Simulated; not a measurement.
# CsHgBr3, HSE06: a self-consistent calculation at fixed positions

Program: an electronic-structure code (development build), plane waves with its own PAW datasets. The cell is strained, with displaced atoms. It was generated, and needn't be a real material.

## Input

Lengths are in Å, energies in eV and positions fractional. Keys for the starting density, mixing and convergence are left out.

```yaml
crystal:
  lattice:
    - [5.898813, 0.026566, 0.066504]
    - [0.026566, 5.694668, 0.034863]
    - [0.066504, 0.034863, 5.862826]
  atoms:
    - { symbol: Cs, position: [0.969776, 0.055831, 0.024721] }
    - { symbol: Hg, position: [0.542772, 0.514265, 0.514083] }
    - { symbol: Br, position: [0.985795, 0.480592, 0.556046] }
    - { symbol: Br, position: [0.481065, 0.979444, 0.522481] }
    - { symbol: Br, position: [0.535885, 0.498197, 0.000605] }
kpoints:
  mp_grid: { grid: [2, 2, 2], shift: [0, 0, 0] }
magnetization:
  spin_polarized: false
scf:
  occupations: { method: fermi_dirac }
hamiltonian:
  pseudopotentials: { kind: paw }
  xc: hse06
basis:
  ecutwfc: 420
```

## Result

The hybrid ran on the mesh above. Its free energy and density were then corrected to a 3×3×3 mesh, by adding the change that a PBE run showed between the two meshes.

- Free energy: -27852.4624 eV per cell, -5570.4925 eV per atom (its zero depends on the PAW datasets)
- Valence electrons: 50
- k-points at the start of the run: 8
- Spin: not polarised

Electrons near each atom are the smooth valence density's integral over a sphere (radii in Å: Cs 1.40, Hg 1.40, Br 1.40). The spheres may overlap, only waves up to 11 Å⁻¹ are summed, and the values aren't ionic charges.

| Atom | Electrons |
|---|---|
| Cs 1 | 6.68 |
| Hg 2 | 18.36 |
| Br 3 | 6.08 |
| Br 4 | 6.06 |
| Br 5 | 6.05 |

Long-wave Fourier components of the smooth valence density, as its integral over the cell times exp(-iG·r), in electrons:

| h k l | d, Å | Re | Im |
|---|---|---|---|
| 1 0 0 | 5.897 | -15.8 | 6.94 |
| 0 0 1 | 5.861 | -16.1 | 3.26 |
| 0 1 0 | 5.694 | -16.7 | -0.65 |
| 1 0 1 | 4.205 | 14.9 | -3.10 |
| 1 1 0 | 4.115 | 14.6 | -9.12 |
| 1 0 -1 | 4.111 | 15.3 | -0.92 |
| 0 1 1 | 4.109 | 14.5 | -6.03 |
| 1 -1 0 | 4.078 | 14.4 | -1.09 |
| 0 1 -1 | 4.060 | 15.0 | -0.21 |
| 1 1 1 | 3.407 | 1.75 | 3.91 |
| 1 -1 1 | 3.359 | 0.36 | 2.31 |
| 1 -1 -1 | 3.337 | -0.65 | 4.28 |
| 1 1 -1 | 3.330 | 0.02 | 6.03 |
| 2 0 0 | 2.949 | 21.1 | -5.31 |

This state isn't known to be the ground state.
